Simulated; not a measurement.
# LuCl6Br2, a composed functional: a self-consistent calculation at fixed positions

Program: an electronic-structure code (development build), plane waves with its own PAW datasets. The cell is a known structure type with other elements put in, at an estimated volume. It was generated, and needn't be a real material.

## Input

Lengths are in Å, energies in eV and positions fractional. Keys for the starting density, mixing and convergence are left out.

```yaml
crystal:
  lattice:
    - [0.0, 4.937872, 4.937872]
    - [4.937872, 0.0, 4.937872]
    - [4.937872, 4.937872, 0.0]
  atoms:
    - { symbol: Lu, position: [0.0, 0.0, 0.0] }
    - { symbol: Cl, position: [0.7601, 0.2399, 0.7601] }
    - { symbol: Cl, position: [0.7601, 0.2399, 0.2399] }
    - { symbol: Cl, position: [0.2399, 0.7601, 0.2399] }
    - { symbol: Cl, position: [0.2399, 0.7601, 0.7601] }
    - { symbol: Cl, position: [0.7601, 0.7601, 0.2399] }
    - { symbol: Cl, position: [0.2399, 0.2399, 0.7601] }
    - { symbol: Br, position: [0.75, 0.75, 0.75] }
    - { symbol: Br, position: [0.25, 0.25, 0.25] }
kpoints:
  mp_grid: { grid: [3, 3, 3], shift: [0.0, 0.0, 0.0] }
magnetization:
  spin_polarized: false
scf:
  occupations: { method: fermi_dirac }
  lower_state_search: "off"
hamiltonian:
  pseudopotentials: { kind: paw }
  xc: { exchange: { pbe: 0.14, b88: 0.86 }, correlation: pbe }
basis:
  ecutwfc: 420
```

## Result

- Free energy: -26848.3974 eV per cell, -2983.1553 eV per atom (its zero depends on the PAW datasets)
- Energy extrapolated to zero smearing: -26848.1507 eV per cell
- Valence electrons: 81
- k-points at the start of the run: 4
- Spin: not polarised

Electrons near each atom are the smooth valence density's integral over a sphere (radii in Å: Lu 1.40, Cl 1.28, Br 1.40). The spheres may overlap, only waves up to 11 Å⁻¹ are summed, and the values aren't ionic charges.

| Atom | Electrons |
|---|---|
| Lu 1 | 23.50 |
| Cl 2 | 6.14 |
| Cl 3 | 6.14 |
| Cl 4 | 6.14 |
| Cl 5 | 6.14 |
| Cl 6 | 6.14 |
| Cl 7 | 6.14 |
| Br 8 | 5.66 |
| Br 9 | 5.66 |

Long-wave Fourier components of the smooth valence density, as its integral over the cell times exp(-iG·r), in electrons:

| h k l | d, Å | Re | Im |
|---|---|---|---|
| 0 0 1 | 5.702 | 24.2 | 0.00 |
| 0 1 0 | 5.702 | 24.2 | 0.00 |
| 1 0 0 | 5.702 | 24.2 | 0.00 |
| 1 1 1 | 5.702 | 24.2 | 0.00 |
| 0 1 1 | 4.938 | 22.2 | 0.00 |
| 1 0 1 | 4.938 | 22.2 | 0.00 |
| 1 1 0 | 4.938 | 22.2 | 0.00 |
| 0 1 -1 | 3.492 | 17.4 | 0.00 |
| 1 0 -1 | 3.492 | 17.4 | 0.00 |
| 1 1 2 | 3.492 | 17.4 | 0.00 |
| 1 2 1 | 3.492 | 17.4 | 0.00 |
| 1 -1 0 | 3.492 | 17.4 | 0.00 |
| 2 1 1 | 3.492 | 17.4 | 0.00 |
| 0 1 2 | 2.978 | 16.7 | 0.00 |

This state isn't known to be the ground state.
